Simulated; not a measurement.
# Mo4S4Te4Ga, PBE: a self-consistent calculation at fixed positions

Program: an electronic-structure code (development build), plane waves with its own PAW datasets. The cell is a known structure type with other elements put in, then strained and with its atoms displaced. It was generated, and needn't be a real material.

## Input

Lengths are in Å, energies in eV and positions fractional. Keys for the starting density, mixing and convergence are left out.

```yaml
crystal:
  lattice:
    - [0.018054, 5.317131, 5.308188]
    - [5.442754, -0.085385, 5.411627]
    - [5.329857, 5.307673, 0.027512]
  atoms:
    - { symbol: Mo, position: [0.40229, 0.399529, 0.403272] }
    - { symbol: Mo, position: [0.793001, 0.405588, 0.394994] }
    - { symbol: Mo, position: [0.404217, 0.404677, 0.792252] }
    - { symbol: Mo, position: [0.39666, 0.79133, 0.407459] }
    - { symbol: S, position: [0.632971, 0.635884, 0.627119] }
    - { symbol: S, position: [0.097239, 0.6388, 0.63476] }
    - { symbol: S, position: [0.636637, 0.628046, 0.098618] }
    - { symbol: S, position: [0.634815, 0.097933, 0.629562] }
    - { symbol: Te, position: [0.137183, 0.138771, 0.136386] }
    - { symbol: Te, position: [0.583822, 0.134465, 0.141214] }
    - { symbol: Te, position: [0.134714, 0.139341, 0.587507] }
    - { symbol: Te, position: [0.13319, 0.589449, 0.141562] }
    - { symbol: Ga, position: [0.998728, 0.002531, 0.994474] }
kpoints:
  mp_grid: { grid: [3, 3, 3], shift: [0.0, 0.0, 0.5] }
magnetization:
  spin_polarized: false
scf:
  occupations: { method: fermi_dirac }
  lower_state_search: "off"
hamiltonian:
  pseudopotentials: { kind: paw }
  xc: pbe
basis:
  ecutwfc: 420
```

## Result

- Free energy: -55140.8904 eV per cell, -4241.6070 eV per atom (its zero depends on the PAW datasets)
- Energy extrapolated to zero smearing: -55140.7646 eV per cell
- Valence electrons: 157
- k-points at the start of the run: 14
- Spin: not polarised

Electrons near each atom are the smooth valence density's integral over a sphere (radii in Å: Mo 1.40, S 1.32, Te 1.40, Ga 1.40). The spheres may overlap, only waves up to 11 Å⁻¹ are summed, and the values aren't ionic charges.

| Atom | Electrons |
|---|---|
| Mo 1 | 12.51 |
| Mo 2 | 12.54 |
| Mo 3 | 12.50 |
| Mo 4 | 12.53 |
| S 5 | 5.28 |
| S 6 | 5.26 |
| S 7 | 5.26 |
| S 8 | 5.22 |
| Te 9 | 14.19 |
| Te 10 | 14.20 |
| Te 11 | 14.21 |
| Te 12 | 14.19 |
| Ga 13 | 12.24 |

Long-wave Fourier components of the smooth valence density, as its integral over the cell times exp(-iG·r), in electrons:

| h k l | d, Å | Re | Im |
|---|---|---|---|
| 0 1 0 | 6.305 | -5.39 | -25.1 |
| 1 1 1 | 6.172 | -5.37 | 25.5 |
| 1 0 0 | 6.144 | -4.60 | -25.0 |
| 0 0 1 | 6.131 | -5.83 | -25.3 |
| 0 1 1 | 5.375 | 15.8 | 0.31 |
| 1 0 1 | 5.354 | 17.0 | 0.53 |
| 1 1 0 | 5.345 | 16.1 | -0.13 |
| 1 2 1 | 3.837 | 15.6 | -0.10 |
| 1 -1 0 | 3.827 | 15.6 | -0.48 |
| 0 1 -1 | 3.809 | 16.0 | -1.13 |
| 1 1 2 | 3.761 | 15.3 | 0.33 |
| 2 1 1 | 3.757 | 15.7 | 0.20 |
| 1 0 -1 | 3.745 | 15.4 | 0.50 |
| 0 2 1 | 3.280 | 5.53 | -19.1 |

This state isn't known to be the ground state.
